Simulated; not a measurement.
# Cr2Al4O7, PBEsol +U: a self-consistent calculation at fixed positions

Program: an electronic-structure code (development build), plane waves with its own PAW datasets. The cell is a known structure type with other elements put in, at an estimated volume. It was generated, and needn't be a real material.

## Input

Lengths are in Å, energies in eV and positions fractional. Keys for the starting density, mixing and convergence are left out.

```yaml
crystal:
  lattice:
    - [0.0, 4.00581098, 4.00581098]
    - [4.00581098, 0.0, 4.00581098]
    - [4.00581098, 4.00581098, 0.0]
  atoms:
    - { symbol: Cr, position: [0.0, 0.0, 0.0], spin: 3.0 }
    - { symbol: Cr, position: [0.25, 0.25, 0.25], spin: -3.0 }
    - { symbol: Al, position: [0.6158, 0.6158, 0.6158] }
    - { symbol: Al, position: [0.1526, 0.6158, 0.6158] }
    - { symbol: Al, position: [0.6158, 0.6158, 0.1526] }
    - { symbol: Al, position: [0.6158, 0.1526, 0.6158] }
    - { symbol: O, position: [0.757, 0.243, 0.243] }
    - { symbol: O, position: [0.757, 0.243, 0.757] }
    - { symbol: O, position: [0.243, 0.757, 0.757] }
    - { symbol: O, position: [0.243, 0.757, 0.243] }
    - { symbol: O, position: [0.757, 0.757, 0.243] }
    - { symbol: O, position: [0.243, 0.243, 0.757] }
    - { symbol: O, position: [0.75, 0.75, 0.75] }
kpoints:
  mp_grid: { grid: [4, 4, 4], shift: [0.0, 0.0, 0.0] }
magnetization:
  spin_polarized: true
scf:
  occupations: { method: fermi_dirac, width: 0.0168 }
  lower_state_search: "off"
hamiltonian:
  pseudopotentials: { kind: paw }
  xc: pbesol
  hubbard:
    projectors: all-electron-ortho-atomic
    sites: [{ species: Cr, l: d, u_eff: 5.97 }]
basis:
  ecutwfc: 420
```

## Result

- Free energy: -12726.3129 eV per cell, -978.9471 eV per atom (its zero depends on the PAW datasets)
- Energy extrapolated to zero smearing: -12726.3127 eV per cell
- Valence electrons: 82
- k-points at the start of the run: 8
- Spin: collinear
- Total spin moment of the cell: about -2.1 μB

Electrons near each atom are the smooth valence density's integral over a sphere (radii in Å: Cr 1.40, Al 1.40, O 0.95). The spheres may overlap, only waves up to 11 Å⁻¹ are summed, and the values aren't ionic charges. The spin moments are the program's own, from other spheres that don't overlap.

| Atom | Electrons | Spin moment, μB |
|---|---|---|
| Cr 1 | 14.40 | 2.58 |
| Cr 2 | 12.90 | -4.45 |
| Al 3 | 4.73 | 0.00 |
| Al 4 | 4.73 | 0.00 |
| Al 5 | 4.73 | 0.00 |
| Al 6 | 4.73 | 0.00 |
| O 7 | 5.90 | -0.03 |
| O 8 | 5.90 | -0.03 |
| O 9 | 5.90 | -0.03 |
| O 10 | 5.90 | -0.03 |
| O 11 | 5.90 | -0.03 |
| O 12 | 5.90 | -0.03 |
| O 13 | 5.92 | 0.00 |

Long-wave Fourier components of the smooth valence density, as its integral over the cell times exp(-iG·r), in electrons:

| h k l | d, Å | Re | Im |
|---|---|---|---|
| 0 0 1 | 4.625 | 10.3 | -4.75 |
| 0 1 0 | 4.625 | 10.3 | -4.75 |
| 1 0 0 | 4.625 | 10.3 | -4.75 |
| 1 1 1 | 4.625 | 10.3 | 4.75 |
| 0 1 1 | 4.006 | 5.89 | 0.00 |
| 1 0 1 | 4.006 | 5.89 | 0.00 |
| 1 1 0 | 4.006 | 5.89 | 0.00 |
| 0 1 -1 | 2.833 | 14.0 | 0.00 |
| 1 0 -1 | 2.833 | 14.0 | 0.00 |
| 1 1 2 | 2.833 | 14.0 | 0.00 |
| 1 2 1 | 2.833 | 14.0 | 0.00 |
| 1 -1 0 | 2.833 | 14.0 | 0.00 |
| 2 1 1 | 2.833 | 14.0 | 0.00 |
| 0 1 2 | 2.416 | 7.64 | 4.50 |

This state isn't known to be the ground state.
